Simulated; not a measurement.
# TiRu2Ga2, r2SCAN0: a self-consistent calculation at fixed positions

Program: an electronic-structure code (development build), plane waves with its own PAW datasets. The cell is a known structure type with other elements put in, then strained and with its atoms displaced. It was generated, and needn't be a real material.

## Input

Lengths are in Å, energies in eV and positions fractional. Keys for the starting density, mixing and convergence are left out.

```yaml
crystal:
  lattice:
    - [0.032894, 3.966989, 0.006931]
    - [3.947583, 0.032894, 0.002784]
    - [1.987044, 1.991989, -4.535728]
  atoms:
    - { symbol: Ti, position: [0.00045, 0.000562, 0.990897] }
    - { symbol: Ru, position: [0.750437, 0.253349, 0.494034] }
    - { symbol: Ru, position: [0.246596, 0.741313, 0.505567] }
    - { symbol: Ga, position: [0.374765, 0.371029, 0.255779] }
    - { symbol: Ga, position: [0.625564, 0.625609, 0.758156] }
kpoints:
  mp_grid: { grid: [3, 3, 3], shift: [0, 0, 0] }
magnetization:
  spin_polarized: false
scf:
  occupations: { method: fermi_dirac }
hamiltonian:
  pseudopotentials: { kind: paw }
  xc: r2scan0
basis:
  ecutwfc: 500
```

## Result

The hybrid ran on the mesh above. Its free energy and density were then corrected to a 5×5×4 mesh, by adding the change that an r2SCAN run showed between the two meshes.

- Free energy: -21858.6328 eV per cell, -4371.7266 eV per atom (its zero depends on the PAW datasets)
- Valence electrons: 70
- k-points at the start of the run: 14
- Spin: not polarised

Electrons near each atom are the smooth valence density's integral over a sphere (radii in Å: Ti 1.40, Ru 1.40, Ga 1.40). The spheres may overlap, only waves up to 11 Å⁻¹ are summed, and the values aren't ionic charges.

| Atom | Electrons |
|---|---|
| Ti 1 | 10.47 |
| Ru 2 | 15.71 |
| Ru 3 | 15.71 |
| Ga 4 | 13.34 |
| Ga 5 | 13.20 |

Long-wave Fourier components of the smooth valence density, as its integral over the cell times exp(-iG·r), in electrons:

| h k l | d, Å | Re | Im |
|---|---|---|---|
| 0 0 1 | 4.541 | -16.1 | 0.51 |
| 1 0 0 | 3.640 | -5.61 | -0.01 |
| 1 0 1 | 3.630 | -5.52 | 1.10 |
| 0 1 0 | 3.622 | -6.58 | -0.20 |
| 0 1 1 | 3.618 | -6.22 | 0.93 |
| 1 1 1 | 2.821 | 6.08 | -0.76 |
| 1 -1 0 | 2.775 | 6.09 | -0.06 |
| 1 0 -1 | 2.410 | 16.3 | 0.11 |
| 0 1 -1 | 2.404 | 18.2 | 0.28 |
| 1 0 2 | 2.402 | 15.9 | -0.33 |
| 0 1 2 | 2.400 | 17.2 | -0.19 |
| 1 1 0 | 2.400 | 20.6 | 0.38 |
| 1 1 2 | 2.393 | 21.3 | 1.01 |
| 1 -1 -1 | 2.369 | 20.8 | -0.43 |

This state isn't known to be the ground state.
